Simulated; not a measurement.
# SeSc, HSE06 with spin-orbit coupling: a self-consistent calculation at fixed positions

Program: an electronic-structure code (development build), plane waves with its own PAW datasets. The cell is a crystal's, with a point defect. It was generated, and needn't be a real material.

## Input

Lengths are in Å, energies in eV and positions fractional. Keys for the starting density, mixing and convergence are left out.

```yaml
crystal:
  lattice:
    - [-0.048291, 2.760645, 2.720937]
    - [2.761886, -0.027742, 2.700387]
    - [2.778883, 2.757093, -0.044739]
  atoms:
    - { symbol: Se, position: [0.97569, 0.999163, 0.074282] }
    - { symbol: Sc, position: [0.483693, 0.578446, 0.41818] }
kpoints:
  mp_grid: { grid: [3, 3, 3], shift: [0, 0, 0] }
magnetization:
  noncollinear: true
  spin_orbit: true
scf:
  occupations: { method: fermi_dirac }
hamiltonian:
  pseudopotentials: { kind: paw_fr }
  xc: hse06
basis:
  ecutwfc: 420
```

## Result

The hybrid ran on the mesh above. Its free energy and density were then corrected to a 6×6×6 mesh, by adding the change that a PBE run showed between the two meshes.

- Free energy: -7608.2331 eV per cell, -3804.1166 eV per atom (its zero depends on the PAW datasets)
- Valence electrons: 27
- k-points at the start of the run: 14
- Spin: spinor wavefunctions, with every site's spin moment under 0.01 μB

Electrons near each atom are the smooth valence density's integral over a sphere (radii in Å: Se 1.40, Sc 1.40). The spheres may overlap, only waves up to 11 Å⁻¹ are summed, and the values aren't ionic charges.

| Atom | Electrons |
|---|---|
| Se 1 | 15.32 |
| Sc 2 | 9.66 |

Long-wave Fourier components of the smooth valence density, as the integral over the cell of the density times exp(-iG·r), in electrons:

| h k l | d, Å | Re | Im |
|---|---|---|---|
| 1 0 0 | 3.222 | 4.71 | 1.07 |
| 0 0 1 | 3.217 | 4.38 | -8.51 |
| 0 1 0 | 3.190 | 5.56 | 3.24 |
| 1 1 1 | 3.148 | 4.26 | -4.27 |
| 0 1 1 | 2.794 | 15.2 | -4.48 |
| 1 0 1 | 2.772 | 14.5 | 0.23 |
| 1 1 0 | 2.732 | 15.4 | -0.62 |
| 1 -1 0 | 1.979 | 10.9 | 3.36 |
| 1 0 -1 | 1.977 | 9.96 | 2.86 |
| 1 1 2 | 1.957 | 8.62 | -2.98 |
| 0 1 -1 | 1.955 | 8.88 | 0.12 |
| 2 1 1 | 1.937 | 11.2 | -0.31 |
| 1 2 1 | 1.931 | 10.8 | -3.64 |
| 1 -1 -1 | 1.695 | 2.16 | 3.43 |

This state isn't known to be the ground state.
